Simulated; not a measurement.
# EuAg4In8, r2SCAN: a self-consistent calculation at fixed positions

Program: an electronic-structure code (development build), plane waves with its own PAW datasets. The cell is strained, with displaced atoms. It was generated, and needn't be a real material.

## Input

Lengths are in Å, energies in eV and positions fractional. Keys for the starting density, mixing and convergence are left out.

```yaml
crystal:
  lattice:
    - [-0.039158, 0.119506, 5.718744]
    - [4.771914, -4.740036, 2.72423]
    - [4.65059, 4.579554, -2.790936]
  atoms:
    - { symbol: Eu, position: [0.012056, 0.003329, 0.024123] }
    - { symbol: Ag, position: [0.571092, 0.970996, 0.542851] }
    - { symbol: Ag, position: [0.474165, 0.536097, 0.999318] }
    - { symbol: Ag, position: [0.982407, 0.96885, 0.505993] }
    - { symbol: Ag, position: [0.047691, 0.52184, 0.048417] }
    - { symbol: In, position: [0.997861, 0.341867, 0.364374] }
    - { symbol: In, position: [0.373626, 0.596608, 0.347644] }
    - { symbol: In, position: [0.040295, 0.672171, 0.723727] }
    - { symbol: In, position: [0.715257, 0.314558, 0.650735] }
    - { symbol: In, position: [0.471495, 0.826556, 0.763947] }
    - { symbol: In, position: [0.245216, 0.231112, 0.760387] }
    - { symbol: In, position: [0.545303, 0.179844, 0.26668] }
    - { symbol: In, position: [0.774341, 0.7585, 0.223808] }
kpoints:
  mp_grid: { grid: [4, 3, 3], shift: [0.0, 0.5, 0.0] }
magnetization:
  spin_polarized: false
scf:
  occupations: { method: fermi_dirac, width: 0.0767 }
  lower_state_search: standard
hamiltonian:
  pseudopotentials: { kind: paw }
  xc: r2scan
basis:
  ecutwfc: 500
```

## Result

- Free energy: -84078.7823 eV per cell, -6467.5986 eV per atom (its zero depends on the PAW datasets)
- Energy extrapolated to zero smearing: -84078.7108 eV per cell
- Valence electrons: 197
- k-points at the start of the run: 19
- Spin: not polarised

Electrons near each atom are the smooth valence density's integral over a sphere (radii in Å: Eu 1.40, Ag 1.40, In 1.40). The spheres may overlap, only waves up to 11 Å⁻¹ are summed, and the values aren't ionic charges.

| Atom | Electrons |
|---|---|
| Eu 1 | 14.79 |
| Ag 2 | 18.56 |
| Ag 3 | 18.36 |
| Ag 4 | 18.61 |
| Ag 5 | 18.50 |
| In 6 | 11.61 |
| In 7 | 11.75 |
| In 8 | 11.77 |
| In 9 | 11.72 |
| In 10 | 11.81 |
| In 11 | 11.69 |
| In 12 | 11.79 |
| In 13 | 11.80 |

Long-wave Fourier components of the smooth valence density, as its integral over the cell times exp(-iG·r), in electrons:

| h k l | d, Å | Re | Im |
|---|---|---|---|
| 0 1 0 | 6.778 | 1.40 | 8.88 |
| 0 0 1 | 6.554 | -5.74 | 0.66 |
| 1 0 0 | 4.981 | 6.86 | 1.60 |
| 1 0 -1 | 4.913 | -2.70 | -12.1 |
| 1 1 0 | 4.858 | 1.85 | 15.8 |
| 1 1 -1 | 4.798 | -6.03 | -1.20 |
| 0 1 -1 | 4.714 | -35.4 | -2.98 |
| 0 1 1 | 4.709 | -37.8 | 20.0 |
| 1 -1 0 | 3.497 | 2.71 | 17.0 |
| 1 -1 -1 | 3.472 | 9.05 | 3.94 |
| 1 0 1 | 3.415 | 13.8 | -19.4 |
| 0 2 0 | 3.389 | 24.0 | -1.79 |
| 1 1 1 | 3.373 | 12.5 | -2.71 |
| 1 2 0 | 3.372 | -6.36 | 0.31 |

This state isn't known to be the ground state.
